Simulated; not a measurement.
# Ir4Er4Si4, a composed functional: a self-consistent calculation at fixed positions

Program: an electronic-structure code (development build), plane waves with its own PAW datasets. The cell matches entry 1535244 of the Crystallography Open Database, at 1.025 times its volume per atom.

## Input

Lengths are in Å, energies in eV and positions fractional. Keys for the starting density, mixing and convergence are left out.

```yaml
crystal:
  lattice:
    - [6.78935144, 0.0, 0.0]
    - [0.0, 4.19520216, 0.0]
    - [0.0, 0.0, 7.51022852]
  atoms:
    - { symbol: Ir, position: [0.34306, 0.25, 0.436] }
    - { symbol: Ir, position: [0.15694, 0.75, 0.936] }
    - { symbol: Ir, position: [0.84306, 0.25, 0.064] }
    - { symbol: Ir, position: [0.65694, 0.75, 0.564] }
    - { symbol: Er, position: [0.99364, 0.25, 0.68644] }
    - { symbol: Er, position: [0.50636, 0.75, 0.18644] }
    - { symbol: Er, position: [0.49364, 0.25, 0.81356] }
    - { symbol: Er, position: [0.00636, 0.75, 0.31356] }
    - { symbol: Si, position: [0.2053, 0.25, 0.1129] }
    - { symbol: Si, position: [0.2947, 0.75, 0.6129] }
    - { symbol: Si, position: [0.7053, 0.25, 0.3871] }
    - { symbol: Si, position: [0.7947, 0.75, 0.8871] }
kpoints:
  mp_grid: { grid: [3, 4, 3], shift: [0.0, 0.0, 0.0] }
magnetization:
  spin_polarized: false
scf:
  occupations: { method: fermi_dirac }
  lower_state_search: "off"
hamiltonian:
  pseudopotentials: { kind: paw }
  xc: { exchange: { slater: 0.45, rpbe: 0.55 }, correlation: pbe }
basis:
  ecutwfc: 420
```

## Result

- Free energy: -97431.4354 eV per cell, -8119.2863 eV per atom (its zero depends on the PAW datasets)
- Energy extrapolated to zero smearing: -97430.3294 eV per cell
- Valence electrons: 172
- k-points at the start of the run: 12
- Spin: not polarised

Electrons near each atom are the smooth valence density's integral over a sphere (radii in Å: Ir 1.40, Er 1.40, Si 1.40). The spheres may overlap, only waves up to 11 Å⁻¹ are summed, and the values aren't ionic charges.

| Atom | Electrons |
|---|---|
| Ir 1 | 16.08 |
| Ir 2 | 16.08 |
| Ir 3 | 16.08 |
| Ir 4 | 16.08 |
| Er 5 | 20.11 |
| Er 6 | 20.11 |
| Er 7 | 20.11 |
| Er 8 | 20.11 |
| Si 9 | 3.65 |
| Si 10 | 3.65 |
| Si 11 | 3.65 |
| Si 12 | 3.65 |

Long-wave Fourier components of the smooth valence density, as its integral over the cell times exp(-iG·r), in electrons:

| h k l | d, Å | Re | Im |
|---|---|---|---|
| 1 0 1 | 5.036 | 1.66 | 0.00 |
| 1 0 -1 | 5.036 | 1.66 | 0.00 |
| 0 0 2 | 3.755 | -11.9 | 0.00 |
| 0 1 1 | 3.663 | 37.2 | 0.00 |
| 0 1 -1 | 3.663 | -37.2 | 0.00 |
| 2 0 0 | 3.395 | 40.0 | 0.00 |
| 1 0 2 | 3.286 | 22.7 | 0.00 |
| 1 0 -2 | 3.286 | -22.7 | 0.00 |
| 1 1 1 | 3.223 | 28.0 | 0.00 |
| 1 1 -1 | 3.223 | 28.0 | 0.00 |
| 1 -1 1 | 3.223 | -28.0 | 0.00 |
| 1 -1 -1 | 3.223 | -28.0 | 0.00 |
| 2 0 1 | 3.093 | 8.75 | 0.00 |
| 2 0 -1 | 3.093 | -8.75 | 0.00 |

This state isn't known to be the ground state.
